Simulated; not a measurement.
# Co2Br2O8, PBE: a self-consistent calculation at fixed positions

Program: an electronic-structure code (development build), plane waves with its own PAW datasets. The cell is a known structure type with other elements put in, then strained and with its atoms displaced. It was generated, and needn't be a real material.

## Input

Lengths are in Å, energies in eV and positions fractional. Keys for the starting density, mixing and convergence are left out.

```yaml
crystal:
  lattice:
    - [-3.374906, 3.605745, 3.366594]
    - [3.385081, -3.586672, 3.356361]
    - [3.348403, 3.561904, -3.346186]
  atoms:
    - { symbol: Co, position: [0.464276, 0.458019, 0.958488] }
    - { symbol: Co, position: [0.012025, 0.510579, 0.503145] }
    - { symbol: Br, position: [0.270189, 0.017532, 0.265997] }
    - { symbol: Br, position: [0.692698, 0.980758, 0.756879] }
    - { symbol: O, position: [0.282585, 0.34315, 0.538293] }
    - { symbol: O, position: [0.288072, 0.732194, 0.957547] }
    - { symbol: O, position: [0.705123, 0.258334, 0.045987] }
    - { symbol: O, position: [0.731238, 0.67773, 0.454715] }
    - { symbol: O, position: [0.191599, 0.18271, 0.988903] }
    - { symbol: O, position: [0.728226, 0.230086, 0.537504] }
    - { symbol: O, position: [0.811178, 0.797861, 0.031859] }
    - { symbol: O, position: [0.302199, 0.821781, 0.493869] }
kpoints:
  mp_grid: { grid: [4, 4, 4], shift: [0.5, 0.0, 0.5] }
magnetization:
  spin_polarized: false
scf:
  occupations: { method: fermi_dirac }
  lower_state_search: "off"
hamiltonian:
  pseudopotentials: { kind: paw }
  xc: pbe
basis:
  ecutwfc: 420
```

## Result

- Free energy: -20333.2765 eV per cell, -1694.4397 eV per atom (its zero depends on the PAW datasets)
- Energy extrapolated to zero smearing: -20333.0617 eV per cell
- Valence electrons: 96
- k-points at the start of the run: 32
- Spin: not polarised

Electrons near each atom are the smooth valence density's integral over a sphere (radii in Å: Co 1.39, Br 1.40, O 0.95). The spheres may overlap, only waves up to 11 Å⁻¹ are summed, and the values aren't ionic charges.

| Atom | Electrons |
|---|---|
| Co 1 | 16.24 |
| Co 2 | 16.18 |
| Br 3 | 6.00 |
| Br 4 | 6.08 |
| O 5 | 5.46 |
| O 6 | 5.40 |
| O 7 | 5.49 |
| O 8 | 5.34 |
| O 9 | 5.39 |
| O 10 | 5.38 |
| O 11 | 5.36 |
| O 12 | 5.50 |

Long-wave Fourier components of the smooth valence density, as its integral over the cell times exp(-iG·r), in electrons:

| h k l | d, Å | Re | Im |
|---|---|---|---|
| 1 -1 0 | 4.926 | -1.16 | -1.71 |
| 1 0 0 | 4.917 | -4.85 | -4.35 |
| 0 1 -1 | 4.889 | 3.58 | -0.19 |
| 0 0 1 | 4.889 | -0.75 | 4.14 |
| 0 1 0 | 4.765 | -19.2 | -2.70 |
| 1 0 -1 | 4.750 | -20.8 | 2.92 |
| 1 -1 1 | 3.584 | 19.5 | 0.49 |
| 1 -1 -1 | 3.367 | 34.4 | -1.15 |
| 1 1 -1 | 3.361 | 32.9 | 2.11 |
| 2 -1 0 | 2.874 | -17.0 | -2.43 |
| 1 -2 1 | 2.866 | -17.1 | 0.55 |
| 1 0 1 | 2.862 | -18.7 | -5.18 |
| 0 1 -2 | 2.848 | -19.1 | 3.18 |
| 1 -2 0 | 2.782 | -2.37 | 2.59 |

This state isn't known to be the ground state.
